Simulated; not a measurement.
# S2CdSr2, PBE: a self-consistent calculation at fixed positions

Program: an electronic-structure code (development build), plane waves with its own PAW datasets. The cell is a known structure type with other elements put in, then strained and with its atoms displaced. It was generated, and needn't be a real material.

## Input

Lengths are in Å, energies in eV and positions fractional. Keys for the starting density, mixing and convergence are left out.

```yaml
crystal:
  lattice:
    - [-2.31175, 3.080707, 4.765083]
    - [4.72923, 0.019467, 0.039898]
    - [2.337089, 3.122147, -4.779277]
  atoms:
    - { symbol: S, position: [0.730074, 0.495822, 0.73776] }
    - { symbol: S, position: [0.256531, 0.490617, 0.25302] }
    - { symbol: Cd, position: [0.000531, 0.98067, 0.013494] }
    - { symbol: Sr, position: [0.690991, 0.216187, 0.284729] }
    - { symbol: Sr, position: [0.290852, 0.790036, 0.697604] }
kpoints:
  mp_grid: { grid: [4, 4, 4], shift: [0.0, 0.0, 0.0] }
magnetization:
  spin_polarized: false
scf:
  occupations: { method: fermi_dirac }
  lower_state_search: "off"
hamiltonian:
  pseudopotentials: { kind: paw }
  xc: pbe
basis:
  ecutwfc: 420
```

## Result

- Free energy: -17151.2758 eV per cell, -3430.2552 eV per atom (its zero depends on the PAW datasets)
- Energy extrapolated to zero smearing: -17151.2139 eV per cell
- Valence electrons: 52
- k-points at the start of the run: 36
- Spin: not polarised

Electrons near each atom are the smooth valence density's integral over a sphere (radii in Å: S 1.32, Cd 1.40, Sr 1.40). The spheres may overlap, only waves up to 11 Å⁻¹ are summed, and the values aren't ionic charges.

| Atom | Electrons |
|---|---|
| S 1 | 5.17 |
| S 2 | 5.18 |
| Cd 3 | 18.69 |
| Sr 4 | 7.98 |
| Sr 5 | 7.98 |

Long-wave Fourier components of the smooth valence density, as its integral over the cell times exp(-iG·r), in electrons:

| h k l | d, Å | Re | Im |
|---|---|---|---|
| 0 0 1 | 5.218 | 12.9 | -1.71 |
| 1 0 0 | 5.196 | 12.1 | -0.32 |
| 1 0 -1 | 4.792 | 14.2 | 1.48 |
| 0 1 0 | 4.269 | 10.7 | 1.56 |
| 1 -1 -1 | 4.212 | 12.3 | -0.29 |
| 0 1 1 | 3.776 | 4.08 | 0.15 |
| 1 -1 0 | 3.746 | 4.56 | -2.80 |
| 1 0 1 | 3.101 | 17.7 | -0.54 |
| 1 1 0 | 2.981 | 21.4 | 1.91 |
| 0 1 -1 | 2.974 | 21.4 | 2.15 |
| 1 -1 -2 | 2.950 | 20.5 | 0.36 |
| 2 -1 -1 | 2.928 | 20.9 | 0.00 |
| 1 0 -2 | 2.845 | 19.2 | 1.78 |
| 2 0 -1 | 2.834 | 19.0 | 1.37 |

This state isn't known to be the ground state.
